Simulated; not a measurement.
# Th2Br8, r2SCAN: a self-consistent calculation at fixed positions

Program: an electronic-structure code (development build), plane waves with its own PAW datasets. The cell matches entry 1536154 of the Crystallography Open Database, at 1.002 times its volume per atom.

## Input

Lengths are in Å, energies in eV and positions fractional. Keys for the starting density, mixing and convergence are left out.

```yaml
crystal:
  lattice:
    - [-4.475931, 4.475931, 3.968042]
    - [4.475931, -4.475931, 3.968042]
    - [4.475931, 4.475931, -3.968042]
  atoms:
    - { symbol: Th, position: [0.0, 0.0, 0.0] }
    - { symbol: Th, position: [0.75, 0.25, 0.5] }
    - { symbol: Br, position: [0.195, 0.917, 0.278] }
    - { symbol: Br, position: [0.667, 0.889, 0.222] }
    - { symbol: Br, position: [0.639, 0.917, 0.722] }
    - { symbol: Br, position: [0.667, 0.445, 0.778] }
    - { symbol: Br, position: [0.555, 0.333, 0.222] }
    - { symbol: Br, position: [0.083, 0.805, 0.722] }
    - { symbol: Br, position: [0.111, 0.333, 0.778] }
    - { symbol: Br, position: [0.083, 0.361, 0.278] }
kpoints:
  mp_grid: { grid: [3, 3, 3], shift: [0.0, 0.0, 0.0] }
magnetization:
  spin_polarized: false
scf:
  occupations: { method: methfessel_paxton, width: 0.0701 }
  lower_state_search: "off"
hamiltonian:
  pseudopotentials: { kind: paw }
  xc: r2scan
basis:
  ecutwfc: 500
```

## Result

- Free energy: -48848.3416 eV per cell, -4884.8342 eV per atom (its zero depends on the PAW datasets)
- Energy extrapolated to zero smearing: -48848.3416 eV per cell
- Valence electrons: 80
- k-points at the start of the run: 6
- Spin: not polarised

Electrons near each atom are the smooth valence density's integral over a sphere (radii in Å: Th 1.40, Br 1.40). The spheres may overlap, only waves up to 11 Å⁻¹ are summed, and the values aren't ionic charges.

| Atom | Electrons |
|---|---|
| Th 1 | 8.76 |
| Th 2 | 8.76 |
| Br 3 | 6.26 |
| Br 4 | 6.26 |
| Br 5 | 6.26 |
| Br 6 | 6.26 |
| Br 7 | 6.26 |
| Br 8 | 6.26 |
| Br 9 | 6.26 |
| Br 10 | 6.26 |

Long-wave Fourier components of the smooth valence density, as its integral over the cell times exp(-iG·r), in electrons:

| h k l | d, Å | Re | Im |
|---|---|---|---|
| 0 1 0 | 5.939 | 9.97 | -9.97 |
| 0 1 -1 | 5.939 | 9.97 | 9.97 |
| 1 0 0 | 5.939 | 9.97 | 9.97 |
| 1 0 -1 | 5.939 | 9.97 | -9.97 |
| 1 -1 -1 | 4.476 | 14.4 | 0.00 |
| 1 -1 1 | 4.476 | 14.4 | 0.00 |
| 0 1 1 | 3.574 | 0.75 | 0.75 |
| 1 -2 0 | 3.574 | 0.75 | -0.75 |
| 2 -1 -1 | 3.574 | 0.75 | 0.75 |
| 0 1 -2 | 3.574 | 0.75 | -0.75 |
| 1 0 1 | 3.574 | 0.75 | -0.75 |
| 1 0 -2 | 3.574 | 0.75 | 0.75 |
| 1 -2 1 | 3.574 | 0.75 | 0.75 |
| 2 -1 0 | 3.574 | 0.75 | -0.75 |

This state isn't known to be the ground state.
